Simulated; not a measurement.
# Sr4, PBE: a self-consistent calculation at fixed positions

Program: an electronic-structure code (development build), plane waves with its own PAW datasets. The cell is strained, with displaced atoms. It was generated, and needn't be a real material.

## Input

Lengths are in Å, energies in eV and positions fractional. Keys for the starting density, mixing and convergence are left out.

```yaml
crystal:
  lattice:
    - [6.297734, 3.672703, -0.100289]
    - [-2.061986, 3.60817, 0.025614]
    - [-0.103694, -0.011149, 7.111651]
  atoms:
    - { symbol: Sr, position: [0.187221, 0.498419, 0.271334] }
    - { symbol: Sr, position: [0.691327, 0.027217, 0.245848] }
    - { symbol: Sr, position: [0.32901, 0.007078, 0.767806] }
    - { symbol: Sr, position: [0.826369, 0.48688, 0.740368] }
kpoints:
  mp_grid: { grid: [3, 4, 3], shift: [0.5, 0.5, 0.5] }
magnetization:
  spin_polarized: false
scf:
  occupations: { method: fermi_dirac }
  lower_state_search: "off"
hamiltonian:
  pseudopotentials: { kind: paw }
  xc: pbe
basis:
  ecutwfc: 420
```

## Result

- Free energy: -14176.8866 eV per cell, -3544.2216 eV per atom (its zero depends on the PAW datasets)
- Energy extrapolated to zero smearing: -14176.8127 eV per cell
- Valence electrons: 40
- k-points at the start of the run: 18
- Spin: not polarised

Electrons near each atom are the smooth valence density's integral over a sphere (radii in Å: Sr 1.40). The spheres may overlap, only waves up to 11 Å⁻¹ are summed, and the values aren't ionic charges.

| Atom | Electrons |
|---|---|
| Sr 1 | 7.96 |
| Sr 2 | 7.96 |
| Sr 3 | 7.96 |
| Sr 4 | 7.96 |

Long-wave Fourier components of the smooth valence density, as its integral over the cell times exp(-iG·r), in electrons:

| h k l | d, Å | Re | Im |
|---|---|---|---|
| 1 0 0 | 7.288 | 0.08 | 0.15 |
| 0 0 1 | 7.109 | -0.48 | 0.01 |
| 1 0 -1 | 5.160 | -1.07 | 0.21 |
| 1 0 1 | 5.021 | -0.97 | -0.26 |
| 0 1 0 | 4.155 | -0.07 | -1.88 |
| 2 0 0 | 3.644 | -14.1 | 1.51 |
| 1 1 0 | 3.624 | -8.13 | 0.66 |
| 0 1 1 | 3.607 | 1.50 | 0.01 |
| 1 -1 0 | 3.596 | -10.1 | 0.21 |
| 0 1 -1 | 3.568 | 2.07 | -0.04 |
| 0 0 2 | 3.555 | -21.2 | 1.69 |
| 2 0 -1 | 3.279 | 15.5 | -1.02 |
| 1 -1 -1 | 3.240 | -17.4 | -0.35 |
| 1 1 -1 | 3.232 | -18.1 | 0.87 |

This state isn't known to be the ground state.
